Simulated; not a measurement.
# Ag3Pr3In3, PBE: a self-consistent calculation at fixed positions

Program: an electronic-structure code (development build), plane waves with its own PAW datasets. The cell is a known structure type with other elements put in, then strained and with its atoms displaced. It was generated, and needn't be a real material.

## Input

Lengths are in Å, energies in eV and positions fractional. Keys for the starting density, mixing and convergence are left out.

```yaml
crystal:
  lattice:
    - [7.656776, -0.002782, 0.006345]
    - [-3.830798, 6.629793, -0.003373]
    - [0.003457, -0.000126, 4.170208]
  atoms:
    - { symbol: Ag, position: [0.343252, 0.669343, 0.974207] }
    - { symbol: Ag, position: [0.66576, 0.307099, 0.996403] }
    - { symbol: Ag, position: [0.995517, 0.997431, 0.508712] }
    - { symbol: Pr, position: [0.600552, 0.021838, 0.490621] }
    - { symbol: Pr, position: [0.409214, 0.406587, 0.494224] }
    - { symbol: Pr, position: [0.972608, 0.562586, 0.500061] }
    - { symbol: In, position: [0.245949, 0.000868, 0.037142] }
    - { symbol: In, position: [0.711456, 0.746447, 0.016693] }
    - { symbol: In, position: [0.991931, 0.241201, 0.02384] }
kpoints:
  mp_grid: { grid: [3, 3, 4], shift: [0.5, 0.5, 0.0] }
magnetization:
  spin_polarized: false
scf:
  occupations: { method: fermi_dirac }
  lower_state_search: "off"
hamiltonian:
  pseudopotentials: { kind: paw }
  xc: pbe
basis:
  ecutwfc: 420
```

## Result

- Free energy: -60369.7437 eV per cell, -6707.7493 eV per atom (its zero depends on the PAW datasets)
- Energy extrapolated to zero smearing: -60369.0174 eV per cell
- Valence electrons: 135
- k-points at the start of the run: 19
- Spin: not polarised

Electrons near each atom are the smooth valence density's integral over a sphere (radii in Å: Ag 1.40, Pr 1.40, In 1.40). The spheres may overlap, only waves up to 11 Å⁻¹ are summed, and the values aren't ionic charges.

| Atom | Electrons |
|---|---|
| Ag 1 | 18.21 |
| Ag 2 | 18.30 |
| Ag 3 | 18.22 |
| Pr 4 | 10.49 |
| Pr 5 | 10.43 |
| Pr 6 | 10.42 |
| In 7 | 11.55 |
| In 8 | 11.60 |
| In 9 | 11.61 |

Long-wave Fourier components of the smooth valence density, as its integral over the cell times exp(-iG·r), in electrons:

| h k l | d, Å | Re | Im |
|---|---|---|---|
| 1 -1 0 | 6.632 | 2.26 | 3.84 |
| 0 1 0 | 6.628 | 6.49 | -4.13 |
| 1 0 0 | 6.628 | 0.87 | 3.63 |
| 0 0 1 | 4.170 | 19.1 | -1.81 |
| 1 -2 0 | 3.829 | 27.3 | -9.71 |
| 2 -1 0 | 3.828 | 21.3 | -2.16 |
| 1 1 0 | 3.826 | 26.3 | -4.94 |
| 1 -1 1 | 3.533 | -17.7 | 2.49 |
| 1 0 1 | 3.532 | -16.9 | -2.23 |
| 0 1 -1 | 3.530 | -9.45 | 3.58 |
| 0 1 1 | 3.530 | -14.0 | -1.79 |
| 1 -1 -1 | 3.528 | -13.5 | 5.12 |
| 1 0 -1 | 3.527 | -18.2 | 0.21 |
| 2 -2 0 | 3.316 | 6.47 | 5.79 |

This state isn't known to be the ground state.
